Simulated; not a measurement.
# S4Mg4I4, r2SCAN: a self-consistent calculation at fixed positions

Program: an electronic-structure code (development build), plane waves with its own PAW datasets. The cell is a known structure type with other elements put in, at an estimated volume. It was generated, and needn't be a real material.

## Input

Lengths are in Å, energies in eV and positions fractional. Keys for the starting density, mixing and convergence are left out.

```yaml
crystal:
  lattice:
    - [8.096482, 0.0, 0.0]
    - [0.0, 9.626451, 0.0]
    - [0.0, 0.0, 3.896194]
  atoms:
    - { symbol: S, position: [0.8404, 0.0498, 0.25] }
    - { symbol: S, position: [0.1596, 0.9502, 0.75] }
    - { symbol: S, position: [0.3404, 0.4502, 0.25] }
    - { symbol: S, position: [0.6596, 0.5498, 0.75] }
    - { symbol: Mg, position: [0.1189, 0.1243, 0.25] }
    - { symbol: Mg, position: [0.8811, 0.8757, 0.75] }
    - { symbol: Mg, position: [0.6189, 0.3757, 0.25] }
    - { symbol: Mg, position: [0.3811, 0.6243, 0.75] }
    - { symbol: I, position: [0.508, 0.8276, 0.25] }
    - { symbol: I, position: [0.492, 0.1724, 0.75] }
    - { symbol: I, position: [0.008, 0.6724, 0.25] }
    - { symbol: I, position: [0.992, 0.3276, 0.75] }
kpoints:
  mp_grid: { grid: [3, 2, 5], shift: [0.5, 0.0, 0.5] }
magnetization:
  spin_polarized: false
scf:
  occupations: { method: fermi_dirac, width: 0.0266 }
  lower_state_search: "off"
hamiltonian:
  pseudopotentials: { kind: paw }
  xc: r2scan
basis:
  ecutwfc: 500
```

## Result

- Free energy: -41447.5789 eV per cell, -3453.9649 eV per atom (its zero depends on the PAW datasets)
- Energy extrapolated to zero smearing: -41447.5625 eV per cell
- Valence electrons: 132
- k-points at the start of the run: 12
- Spin: not polarised

Electrons near each atom are the smooth valence density's integral over a sphere (radii in Å: S 1.32, Mg 1.40, I 1.40). The spheres may overlap, only waves up to 11 Å⁻¹ are summed, and the values aren't ionic charges.

| Atom | Electrons |
|---|---|
| S 1 | 5.25 |
| S 2 | 5.25 |
| S 3 | 5.25 |
| S 4 | 5.25 |
| Mg 5 | 8.91 |
| Mg 6 | 8.91 |
| Mg 7 | 8.91 |
| Mg 8 | 8.91 |
| I 9 | 15.07 |
| I 10 | 15.07 |
| I 11 | 15.07 |
| I 12 | 15.07 |

Long-wave Fourier components of the smooth valence density, as its integral over the cell times exp(-iG·r), in electrons:

| h k l | d, Å | Re | Im |
|---|---|---|---|
| 1 1 0 | 6.196 | 1.13 | 0.00 |
| 1 -1 0 | 6.196 | 1.13 | 0.00 |
| 0 2 0 | 4.813 | -15.6 | 0.00 |
| 1 2 0 | 4.137 | -15.6 | 0.00 |
| 1 -2 0 | 4.137 | 15.6 | 0.00 |
| 2 0 0 | 4.048 | 46.1 | 0.00 |
| 2 1 0 | 3.732 | -13.3 | 0.00 |
| 2 -1 0 | 3.732 | 13.3 | 0.00 |
| 0 1 1 | 3.612 | 15.9 | 0.00 |
| 0 1 -1 | 3.612 | -15.9 | 0.00 |
| 1 1 1 | 3.298 | -3.19 | 0.00 |
| 1 1 -1 | 3.298 | 3.19 | 0.00 |
| 1 -1 1 | 3.298 | -3.19 | 0.00 |
| 1 -1 -1 | 3.298 | 3.19 | 0.00 |

This state isn't known to be the ground state.
